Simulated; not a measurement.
# GaP, r2SCAN: a self-consistent calculation at fixed positions

Program: an electronic-structure code (development build), plane waves with its own PAW datasets. The cell is a known structure type with other elements put in, at an estimated volume. It was generated, and needn't be a real material.

## Input

Lengths are in Å, energies in eV and positions fractional. Keys for the starting density, mixing and convergence are left out.

```yaml
crystal:
  lattice:
    - [0.0, 2.618932, 2.618932]
    - [2.618932, 0.0, 2.618932]
    - [2.618932, 2.618932, 0.0]
  atoms:
    - { symbol: Ga, position: [0.0, 0.0, 0.0] }
    - { symbol: P, position: [0.25, 0.25, 0.25] }
kpoints:
  mp_grid: { grid: [6, 6, 6], shift: [0.0, 0.0, 0.0] }
magnetization:
  spin_polarized: false
scf:
  occupations: { method: cold, width: 0.0526 }
  lower_state_search: "off"
hamiltonian:
  pseudopotentials: { kind: paw }
  xc: r2scan
basis:
  ecutwfc: 500
```

## Result

- Free energy: -4550.2942 eV per cell, -2275.1471 eV per atom (its zero depends on the PAW datasets)
- Energy extrapolated to zero smearing: -4550.2942 eV per cell
- Valence electrons: 18
- k-points at the start of the run: 16
- Spin: not polarised

Electrons near each atom are the smooth valence density's integral over a sphere (radii in Å: Ga 1.40, P 1.39). The spheres may overlap, only waves up to 11 Å⁻¹ are summed, and the values aren't ionic charges.

| Atom | Electrons |
|---|---|
| Ga 1 | 12.74 |
| P 2 | 4.90 |

Long-wave Fourier components of the smooth valence density, as its integral over the cell times exp(-iG·r), in electrons:

| h k l | d, Å | Re | Im |
|---|---|---|---|
| 0 0 1 | 3.024 | 9.14 | -1.89 |
| 0 1 0 | 3.024 | 9.14 | -1.89 |
| 1 0 0 | 3.024 | 9.14 | -1.89 |
| 1 1 1 | 3.024 | 9.14 | 1.89 |
| 0 1 1 | 2.619 | 7.12 | 0.00 |
| 1 0 1 | 2.619 | 7.12 | 0.00 |
| 1 1 0 | 2.619 | 7.12 | 0.00 |
| 1 2 1 | 1.852 | 6.62 | 0.00 |
| 2 1 1 | 1.852 | 6.62 | 0.00 |
| 0 1 -1 | 1.852 | 6.62 | 0.00 |
| 1 0 -1 | 1.852 | 6.62 | 0.00 |
| 1 1 2 | 1.852 | 6.62 | 0.00 |
| 1 -1 0 | 1.852 | 6.62 | 0.00 |
| 0 1 2 | 1.579 | 5.58 | -0.20 |

This state isn't known to be the ground state.
